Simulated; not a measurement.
# IAs4O6K, a composed functional: a self-consistent calculation at fixed positions

Program: an electronic-structure code (development build), plane waves with its own PAW datasets. The cell is disordered. It was generated, and needn't be a real material.

## Input

Lengths are in Å, energies in eV and positions fractional. Keys for the starting density, mixing and convergence are left out.

```yaml
crystal:
  lattice:
    - [6.295821, 0.198154, 0.400485]
    - [-0.488856, 6.40423, -0.589812]
    - [1.174749, -0.022011, 6.049314]
  atoms:
    - { symbol: I, position: [0.622425, 0.872216, 0.583943] }
    - { symbol: As, position: [0.301633, 0.304848, 0.196962] }
    - { symbol: As, position: [0.887518, 0.479808, 0.481447] }
    - { symbol: As, position: [0.160714, 0.700525, 0.739993] }
    - { symbol: As, position: [0.154982, 0.908939, 0.356989] }
    - { symbol: O, position: [0.660182, 0.510747, 0.876997] }
    - { symbol: O, position: [0.488952, 0.489095, 0.476468] }
    - { symbol: O, position: [0.506681, 0.261023, 0.720767] }
    - { symbol: O, position: [0.591294, 0.67081, 0.201535] }
    - { symbol: O, position: [0.33285, 0.64864, 0.04555] }
    - { symbol: O, position: [0.932047, 0.635599, 0.119428] }
    - { symbol: K, position: [0.826136, 0.102208, 0.054019] }
kpoints:
  mp_grid: { grid: [3, 3, 3], shift: [0.0, 0.5, 0.5] }
magnetization:
  spin_polarized: false
scf:
  occupations: { method: fermi_dirac }
  lower_state_search: "off"
hamiltonian:
  pseudopotentials: { kind: paw }
  xc: { exchange: { rpw86: 0.74, slater: 0.26 }, correlation: pbe }
basis:
  ecutwfc: 420
```

## Result

- Free energy: -31802.4807 eV per cell, -2650.2067 eV per atom (its zero depends on the PAW datasets)
- Energy extrapolated to zero smearing: -31802.3415 eV per cell
- Valence electrons: 122
- k-points at the start of the run: 14
- Spin: not polarised

Electrons near each atom are the smooth valence density's integral over a sphere (radii in Å: I 1.40, As 1.40, O 0.95, K 1.40). The spheres may overlap, only waves up to 11 Å⁻¹ are summed, and the values aren't ionic charges.

| Atom | Electrons |
|---|---|
| I 1 | 14.88 |
| As 2 | 13.43 |
| As 3 | 13.49 |
| As 4 | 13.48 |
| As 5 | 13.52 |
| O 6 | 5.20 |
| O 7 | 5.25 |
| O 8 | 5.21 |
| O 9 | 5.20 |
| O 10 | 5.26 |
| O 11 | 5.27 |
| K 12 | 7.80 |

Long-wave Fourier components of the smooth valence density, as the integral over the cell of the density times exp(-iG·r), in electrons:

| h k l | d, Å | Re | Im |
|---|---|---|---|
| 0 1 0 | 6.410 | -15.7 | 19.9 |
| 1 0 0 | 6.106 | -3.24 | -4.30 |
| 0 0 1 | 5.934 | -14.8 | -8.42 |
| 1 0 1 | 4.909 | -11.3 | -12.6 |
| 0 1 -1 | 4.585 | 7.20 | -7.76 |
| 1 -1 0 | 4.475 | -1.17 | -9.26 |
| 1 1 0 | 4.369 | 2.37 | 4.45 |
| 0 1 1 | 4.156 | -13.0 | -9.82 |
| 1 -1 1 | 4.102 | 5.66 | -13.7 |
| 1 0 -1 | 3.808 | 9.32 | 1.41 |
| 1 1 1 | 3.721 | 0.86 | 15.3 |
| 1 1 -1 | 3.346 | 19.7 | 6.60 |
| 1 -1 -1 | 3.207 | 9.72 | 27.4 |
| 0 2 0 | 3.205 | -0.89 | 6.30 |

This state isn't known to be the ground state.
